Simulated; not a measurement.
# S4Cs2Fe2, r2SCAN with spin-orbit coupling: a self-consistent calculation at fixed positions

Program: an electronic-structure code (development build), plane waves with its own PAW datasets. The cell is strained, with displaced atoms. It was generated, and needn't be a real material.

## Input

Lengths are in Å, energies in eV and positions fractional. Keys for the starting density, mixing and convergence are left out.

```yaml
crystal:
  lattice:
    - [-0.081753, -0.038719, 5.588793]
    - [7.181214, -0.01696, -0.107546]
    - [3.617307, 6.092015, -2.890745]
  atoms:
    - { symbol: S, position: [0.022715, 0.235983, 0.01928] }
    - { symbol: S, position: [0.976394, 0.749253, 0.01576] }
    - { symbol: Cs, position: [0.357367, 0.631274, 0.700309] }
    - { symbol: Cs, position: [0.710906, 0.316586, 0.342149] }
    - { symbol: Fe, position: [0.244427, 0.999371, 0.991982], spin: 4, spin_axis: [0.47272, 0.79613, -0.37777] }
    - { symbol: Fe, position: [0.73387, 0.986606, 0.016565], spin: -4, spin_axis: [0.47272, 0.79613, -0.37777] }
    - { symbol: S, position: [0.705865, 0.853475, 0.305319] }
    - { symbol: S, position: [0.344208, 0.160449, 0.70708] }
kpoints:
  mp_grid: { grid: [4, 3, 3], shift: [0.0, 0.0, 0.5] }
magnetization:
  noncollinear: true
  spin_orbit: true
scf:
  occupations: { method: fermi_dirac, width: 0.0166 }
hamiltonian:
  pseudopotentials: { kind: paw_fr }
  xc: r2scan
basis:
  ecutwfc: 500
```

## Result

- Free energy: -23945.4497 eV per cell, -2993.1812 eV per atom (its zero depends on the PAW datasets)
- Energy extrapolated to zero smearing: -23945.4497 eV per cell
- Valence electrons: 74
- k-points at the start of the run: 36
- Spin: spinor wavefunctions
- Total spin moment of the cell: about (0.0, 0.0, 0.0) μB

Electrons near each atom are the smooth valence density's integral over a sphere (radii in Å: S 1.32, Cs 1.40, Fe 1.40). The spheres may overlap, only waves up to 11 Å⁻¹ are summed, and the values aren't ionic charges. The spin moments are the program's own, under a smooth weight round each atom that overlaps its neighbours', so an atom can show some of a neighbour's spin and they needn't add up to the total.

| Atom | Electrons | Spin moment (x, y, z), μB |
|---|---|---|
| S 1 | 5.32 | 0.03, 0.04, -0.02 |
| S 2 | 5.38 | -0.01, -0.01, 0.01 |
| Cs 3 | 6.68 | 0.00, 0.00, 0.00 |
| Cs 4 | 6.68 | 0.00, 0.00, 0.00 |
| Fe 5 | 15.54 | 1.56, 2.64, -1.25 |
| Fe 6 | 15.97 | -1.50, -2.52, 1.20 |
| S 7 | 5.50 | -0.10, -0.17, 0.08 |
| S 8 | 5.43 | 0.02, 0.03, -0.01 |

Long-wave Fourier components of the smooth valence density, as the integral over the cell of the density times exp(-iG·r), in electrons:

| h k l | d, Å | Re | Im |
|---|---|---|---|
| 0 1 0 | 6.196 | 27.9 | -0.18 |
| 0 1 1 | 6.169 | 28.5 | -0.26 |
| 0 0 1 | 6.081 | 30.0 | -0.99 |
| 1 0 -1 | 5.104 | -7.88 | 2.16 |
| 1 0 0 | 5.050 | -0.63 | 1.68 |
| 1 -1 -1 | 4.474 | 1.45 | -1.89 |
| 1 1 0 | 4.347 | -0.79 | 0.86 |
| 1 -1 -2 | 3.618 | -4.83 | 0.24 |
| 1 -1 0 | 3.590 | 1.15 | 1.05 |
| 0 2 1 | 3.589 | 32.3 | 2.33 |
| 1 1 -1 | 3.560 | -5.97 | -0.92 |
| 0 1 -1 | 3.537 | 25.7 | 4.12 |
| 0 1 2 | 3.522 | 25.9 | -0.33 |
| 1 1 1 | 3.513 | -1.80 | 0.12 |

This state isn't known to be the ground state.
